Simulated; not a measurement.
# S4GaSiCd, r2SCAN: a self-consistent calculation at fixed positions

Program: an electronic-structure code (development build), plane waves with its own PAW datasets. The cell is a known structure type with other elements put in, at an estimated volume. It was generated, and needn't be a real material.

## Input

Lengths are in Å, energies in eV and positions fractional. Keys for the starting density, mixing and convergence are left out.

```yaml
crystal:
  lattice:
    - [3.791714, 0.0, 0.0]
    - [-1.895857, 3.283721, 0.0]
    - [0.0, 0.0, 12.32428]
  atoms:
    - { symbol: S, position: [0.0, 0.0, 0.342] }
    - { symbol: S, position: [0.3333, 0.6667, 0.102] }
    - { symbol: Ga, position: [0.3333, 0.6667, 0.286] }
    - { symbol: Si, position: [0.3333, 0.6667, 0.804] }
    - { symbol: Cd, position: [0.0, 0.0, 0.537] }
    - { symbol: S, position: [0.6667, 0.3333, 0.923] }
    - { symbol: S, position: [0.3333, 0.6667, 0.611] }
kpoints:
  mp_grid: { grid: [6, 6, 2], shift: [0.0, 0.0, 0.5] }
magnetization:
  spin_polarized: false
scf:
  occupations: { method: fermi_dirac }
  lower_state_search: "off"
hamiltonian:
  pseudopotentials: { kind: paw }
  xc: r2scan
basis:
  ecutwfc: 500
```

## Result

- Free energy: -16320.4000 eV per cell, -2331.4857 eV per atom (its zero depends on the PAW datasets)
- Energy extrapolated to zero smearing: -16320.3324 eV per cell
- Valence electrons: 61
- k-points at the start of the run: 21
- Spin: not polarised

Electrons near each atom are the smooth valence density's integral over a sphere (radii in Å: S 1.32, Ga 1.40, Si 1.40, Cd 1.40). The spheres may overlap, only waves up to 11 Å⁻¹ are summed, and the values aren't ionic charges.

| Atom | Electrons |
|---|---|
| S 1 | 5.55 |
| S 2 | 5.08 |
| Ga 3 | 12.36 |
| Si 4 | 2.87 |
| Cd 5 | 19.09 |
| S 6 | 5.01 |
| S 7 | 5.62 |

Long-wave Fourier components of the smooth valence density, as its integral over the cell times exp(-iG·r), in electrons:

| h k l | d, Å | Re | Im |
|---|---|---|---|
| 0 0 1 | 12.324 | -18.2 | -6.25 |
| 0 0 2 | 6.162 | 6.48 | -2.45 |
| 0 0 3 | 4.108 | -2.67 | 20.1 |
| 1 0 0 | 3.284 | 7.46 | -11.9 |
| 0 1 0 | 3.284 | 7.46 | 11.9 |
| 1 -1 0 | 3.284 | 7.45 | 11.9 |
| 0 1 1 | 3.173 | -7.55 | 0.38 |
| 0 1 -1 | 3.173 | -23.5 | -7.65 |
| 1 0 1 | 3.173 | -23.5 | 7.65 |
| 1 0 -1 | 3.173 | -7.55 | -0.38 |
| 1 -1 1 | 3.173 | -7.56 | 0.38 |
| 1 -1 -1 | 3.173 | -23.5 | -7.66 |
| 0 0 4 | 3.081 | 6.13 | -21.1 |
| 1 0 2 | 2.898 | 11.9 | 3.29 |

This state isn't known to be the ground state.
